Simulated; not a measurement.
# V2N2, PBE +U: a self-consistent calculation at fixed positions

Program: an electronic-structure code (development build), plane waves with its own PAW datasets. The cell is a known structure type with other elements put in, at an estimated volume. It was generated, and needn't be a real material.

## Input

Lengths are in Å, energies in eV and positions fractional. Keys for the starting density, mixing and convergence are left out.

```yaml
crystal:
  lattice:
    - [4.19385813, 2.09692906, 2.09692906]
    - [2.09692906, 4.19385813, 2.09692906]
    - [2.09692906, 2.09692906, 4.19385813]
  atoms:
    - { symbol: V, position: [0.0, 0.0, 0.0], spin: 2.0 }
    - { symbol: V, position: [0.5, 0.5, 0.5], spin: 2.0 }
    - { symbol: "N", position: [0.25, 0.25, 0.25] }
    - { symbol: "N", position: [0.75, 0.75, 0.75] }
kpoints:
  mp_grid: { grid: [7, 7, 7], shift: [0.0, 0.0, 0.0] }
magnetization:
  spin_polarized: true
scf:
  occupations: { method: gaussian, width: 0.013 }
hamiltonian:
  pseudopotentials: { kind: paw }
  xc: pbe
  hubbard:
    projectors: all-electron-ortho-atomic
    sites: [{ species: V, l: d, u_eff: 3.97 }]
basis:
  ecutwfc: 420
```

## Result

- Free energy: -6589.9777 eV per cell, -1647.4944 eV per atom (its zero depends on the PAW datasets)
- Energy extrapolated to zero smearing: -6589.9777 eV per cell
- Valence electrons: 36
- k-points at the start of the run: 172 (the crystal's symmetry wasn't imposed)
- Spin: collinear
- Total spin moment of the cell: about 0.0 μB

Electrons near each atom are the smooth valence density's integral over a sphere (radii in Å: V 1.40, N 1.02). The spheres may overlap, only waves up to 11 Å⁻¹ are summed, and the values aren't ionic charges. The spin moments are the program's own, from other spheres that don't overlap.

| Atom | Electrons | Spin moment, μB |
|---|---|---|
| V 1 | 12.78 | -1.52 |
| V 2 | 12.78 | 1.52 |
| N 3 | 5.09 | 0.00 |
| N 4 | 5.09 | 0.00 |

Long-wave Fourier components of the smooth valence density, as its integral over the cell times exp(-iG·r), in electrons:

| h k l | d, Å | Re | Im |
|---|---|---|---|
| 1 1 0 | 2.421 | 8.29 | 0.00 |
| 0 1 1 | 2.421 | 8.29 | 0.00 |
| 1 0 1 | 2.421 | 8.29 | 0.00 |
| 2 2 2 | 2.421 | 8.46 | 0.00 |
| 1 2 1 | 2.097 | 16.6 | 0.00 |
| 2 1 1 | 2.097 | 16.6 | 0.00 |
| 1 1 2 | 2.097 | 16.6 | 0.00 |
| 0 1 -1 | 1.483 | 9.12 | 0.00 |
| 1 0 -1 | 1.483 | 9.12 | 0.00 |
| 1 -1 0 | 1.483 | 9.12 | 0.00 |
| 2 3 3 | 1.483 | 9.57 | 0.00 |
| 3 2 3 | 1.483 | 9.57 | 0.00 |
| 3 3 2 | 1.483 | 9.57 | 0.00 |
| 0 0 2 | 1.264 | 3.85 | 0.00 |

This state isn't known to be the ground state.
